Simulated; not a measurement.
# W2As4, PBE: a self-consistent calculation at fixed positions

Program: an electronic-structure code (development build), plane waves with its own PAW datasets. The cell is a known structure type with other elements put in, then strained and with its atoms displaced. It was generated, and needn't be a real material.

## Input

Lengths are in Å, energies in eV and positions fractional. Keys for the starting density, mixing and convergence are left out.

```yaml
crystal:
  lattice:
    - [-0.000373, 3.509058, 0.007544]
    - [4.79598, -1.755044, -0.0099]
    - [-0.864729, 1.739532, -7.009761]
  atoms:
    - { symbol: W, position: [0.148659, 0.101946, 0.808161] }
    - { symbol: W, position: [0.843953, 0.870285, 0.190705] }
    - { symbol: As, position: [0.43095, 0.725171, 0.896482] }
    - { symbol: As, position: [0.589261, 0.29011, 0.128586] }
    - { symbol: As, position: [0.867626, 0.246446, 0.56147] }
    - { symbol: As, position: [0.093401, 0.733268, 0.478341] }
kpoints:
  mp_grid: { grid: [6, 4, 3], shift: [0.0, 0.0, 0.0] }
magnetization:
  spin_polarized: false
scf:
  occupations: { method: fermi_dirac }
  lower_state_search: "off"
hamiltonian:
  pseudopotentials: { kind: paw }
  xc: pbe
basis:
  ecutwfc: 420
```

## Result

- Free energy: -40193.3554 eV per cell, -6698.8926 eV per atom (its zero depends on the PAW datasets)
- Energy extrapolated to zero smearing: -40193.2921 eV per cell
- Valence electrons: 88
- k-points at the start of the run: 38
- Spin: not polarised

Electrons near each atom are the smooth valence density's integral over a sphere (radii in Å: W 1.40, As 1.40). The spheres may overlap, only waves up to 11 Å⁻¹ are summed, and the values aren't ionic charges.

| Atom | Electrons |
|---|---|
| W 1 | 12.30 |
| W 2 | 12.19 |
| As 3 | 14.14 |
| As 4 | 14.02 |
| As 5 | 14.09 |
| As 6 | 14.01 |

Long-wave Fourier components of the smooth valence density, as the integral over the cell of the density times exp(-iG·r), in electrons:

| h k l | d, Å | Re | Im |
|---|---|---|---|
| 0 0 1 | 7.015 | 2.93 | 1.74 |
| 0 1 0 | 4.761 | 9.67 | 1.54 |
| 0 1 -1 | 4.181 | 0.00 | -1.17 |
| 0 1 1 | 3.735 | 4.57 | 3.38 |
| 0 0 2 | 3.507 | 8.24 | -5.20 |
| 1 0 0 | 3.238 | 6.50 | 3.31 |
| 1 -1 1 | 3.233 | 0.89 | 0.51 |
| 1 -1 0 | 3.179 | -5.04 | -1.70 |
| 1 0 1 | 3.172 | -10.6 | 1.46 |
| 0 1 -2 | 3.003 | 13.3 | 3.83 |
| 1 0 -1 | 2.752 | -35.9 | -3.02 |
| 1 -1 2 | 2.742 | -29.8 | 4.41 |
| 0 1 2 | 2.673 | -29.1 | 5.45 |
| 1 -1 -1 | 2.646 | 24.7 | 3.20 |

This state isn't known to be the ground state.
